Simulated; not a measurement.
# Au2Si2CeSr2H2I2, PBE: a self-consistent calculation at fixed positions

Program: an electronic-structure code (development build), plane waves with its own PAW datasets. The cell is a stack of two films. It was generated, and needn't be a real material.

## Input

Lengths are in Å, energies in eV and positions fractional. Keys for the starting density, mixing and convergence are left out.

```yaml
crystal:
  lattice:
    - [4.408207, 0.046593, 0.018969]
    - [-0.046593, -4.454953, -0.004424]
    - [0.062249, 0.014517, 14.32069]
  atoms:
    - { symbol: Au, position: [0.915632, 0.464773, 0.306147] }
    - { symbol: Au, position: [0.427917, 0.940282, 0.300231] }
    - { symbol: Si, position: [0.893276, 0.908144, 0.206032] }
    - { symbol: Si, position: [0.940348, 0.960437, 0.043008] }
    - { symbol: Ce, position: [0.410701, 0.435445, 0.130792] }
    - { symbol: Sr, position: [0.464094, 0.746946, 0.809244] }
    - { symbol: Sr, position: [0.963277, 0.242582, 0.565209] }
    - { symbol: H, position: [0.90903, 0.727087, 0.696904] }
    - { symbol: H, position: [0.437457, 0.212503, 0.689986] }
    - { symbol: I, position: [0.47718, 0.701471, 0.503671] }
    - { symbol: I, position: [0.959411, 0.163311, 0.877626] }
kpoints:
  mp_grid: { grid: [4, 4, 2], shift: [0.5, 0.0, 0.5] }
magnetization:
  spin_polarized: false
scf:
  occupations: { method: fermi_dirac }
  lower_state_search: "off"
hamiltonian:
  pseudopotentials: { kind: paw }
  xc: pbe
basis:
  ecutwfc: 420
```

## Result

- Free energy: -56296.3681 eV per cell, -5117.8516 eV per atom (its zero depends on the PAW datasets)
- Energy extrapolated to zero smearing: -56296.2083 eV per cell
- Valence electrons: 114
- k-points at the start of the run: 16
- Spin: not polarised

Electrons near each atom are the smooth valence density's integral over a sphere (radii in Å: Au 1.40, Si 1.40, Ce 1.40, Sr 1.40, H 0.66, I 1.40). The spheres may overlap, only waves up to 11 Å⁻¹ are summed, and the values aren't ionic charges.

| Atom | Electrons |
|---|---|
| Au 1 | 17.80 |
| Au 2 | 17.82 |
| Si 3 | 3.49 |
| Si 4 | 3.27 |
| Ce 5 | 9.22 |
| Sr 6 | 8.02 |
| Sr 7 | 7.98 |
| H 8 | 0.60 |
| H 9 | 0.59 |
| I 10 | 15.17 |
| I 11 | 15.24 |

Long-wave Fourier components of the smooth valence density, as its integral over the cell times exp(-iG·r), in electrons:

| h k l | d, Å | Re | Im |
|---|---|---|---|
| 0 0 1 | 14.320 | -10.4 | -21.7 |
| 0 0 2 | 7.160 | -14.2 | 20.9 |
| 0 0 3 | 4.773 | -9.37 | 24.9 |
| 0 1 0 | 4.454 | -0.25 | 2.50 |
| 1 0 0 | 4.407 | -3.25 | 0.98 |
| 0 1 -1 | 4.255 | 1.98 | -21.2 |
| 0 1 1 | 4.251 | 12.4 | -5.90 |
| 1 0 1 | 4.223 | 9.83 | 8.16 |
| 1 0 -1 | 4.202 | 13.9 | -7.56 |
| 0 1 -2 | 3.785 | -2.46 | -8.05 |
| 0 1 2 | 3.779 | -2.75 | 9.81 |
| 1 0 2 | 3.768 | -6.38 | 7.96 |
| 1 0 -2 | 3.739 | 2.68 | -8.77 |
| 0 0 4 | 3.580 | 2.15 | -35.0 |

This state isn't known to be the ground state.
